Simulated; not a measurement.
# Pt8Na4, r2SCAN: a self-consistent calculation at fixed positions

Program: an electronic-structure code (development build), plane waves with its own PAW datasets. The cell is a known structure type with other elements put in, at an estimated volume, with no exact symmetry. It was generated, and needn't be a real material.

## Input

Lengths are in Å, energies in eV and positions fractional. Keys for the starting density, mixing and convergence are left out.

```yaml
crystal:
  lattice:
    - [-3.82846944, 7.5133622, 3.83074066]
    - [3.79514533, -0.00774305, 3.81290365]
    - [3.77898085, 3.72772609, 0.00842143]
  atoms:
    - { symbol: Pt, position: [0.252554, 0.741688, 0.492416] }
    - { symbol: Pt, position: [0.738688, 0.257325, 0.5017] }
    - { symbol: Pt, position: [0.998104, 0.501143, 0.500903] }
    - { symbol: Pt, position: [0.495745, 0.984202, 0.494536] }
    - { symbol: Pt, position: [0.24847, 0.750058, 0.001095] }
    - { symbol: Pt, position: [0.752192, 0.248273, 0.003693] }
    - { symbol: Pt, position: [0.247984, 0.239828, 0.491724] }
    - { symbol: Pt, position: [0.750363, 0.742878, 0.498973] }
    - { symbol: Na, position: [0.06368, 0.199285, 0.124416] }
    - { symbol: Na, position: [0.561548, 0.687553, 0.129957] }
    - { symbol: Na, position: [0.429658, 0.324454, 0.872954] }
    - { symbol: Na, position: [0.935096, 0.820295, 0.87288] }
kpoints:
  mp_grid: { grid: [2, 4, 4], shift: [0.5, 0.5, 0.0] }
magnetization:
  spin_polarized: false
scf:
  occupations: { method: fermi_dirac }
  lower_state_search: "off"
hamiltonian:
  pseudopotentials: { kind: paw }
  xc: r2scan
basis:
  ecutwfc: 500
```

## Result

- Free energy: -106253.9582 eV per cell, -8854.4965 eV per atom (its zero depends on the PAW datasets)
- Energy extrapolated to zero smearing: -106253.8953 eV per cell
- Valence electrons: 180
- k-points at the start of the run: 16
- Spin: not polarised

Electrons near each atom are the smooth valence density's integral over a sphere (radii in Å: Pt 1.40, Na 1.40). The spheres may overlap, only waves up to 11 Å⁻¹ are summed, and the values aren't ionic charges.

| Atom | Electrons |
|---|---|
| Pt 1 | 17.10 |
| Pt 2 | 17.06 |
| Pt 3 | 17.06 |
| Pt 4 | 17.07 |
| Pt 5 | 17.08 |
| Pt 6 | 17.07 |
| Pt 7 | 17.06 |
| Pt 8 | 17.07 |
| Na 9 | 8.35 |
| Na 10 | 8.36 |
| Na 11 | 8.36 |
| Na 12 | 8.34 |

Long-wave Fourier components of the smooth valence density, as its integral over the cell times exp(-iG·r), in electrons:

| h k l | d, Å | Re | Im |
|---|---|---|---|
| 1 0 0 | 8.778 | -0.74 | -0.66 |
| 0 1 0 | 4.587 | -1.77 | 1.43 |
| 0 1 1 | 4.564 | 0.91 | -2.05 |
| 1 0 1 | 4.512 | 0.48 | 0.73 |
| 2 0 0 | 4.389 | -35.4 | 0.02 |
| 1 -1 0 | 4.375 | -34.0 | 0.35 |
| 1 1 1 | 4.363 | 34.0 | 3.77 |
| 0 0 1 | 4.350 | -34.8 | -2.16 |
| 1 1 0 | 3.813 | 0.04 | -2.36 |
| 1 -1 -1 | 3.795 | 0.28 | 0.96 |
| 2 0 1 | 3.744 | -1.42 | 1.99 |
| 1 0 -1 | 3.481 | 2.29 | -0.85 |
| 2 -1 0 | 3.473 | 2.43 | -1.12 |
| 2 1 1 | 3.470 | 2.18 | -1.33 |

This state isn't known to be the ground state.
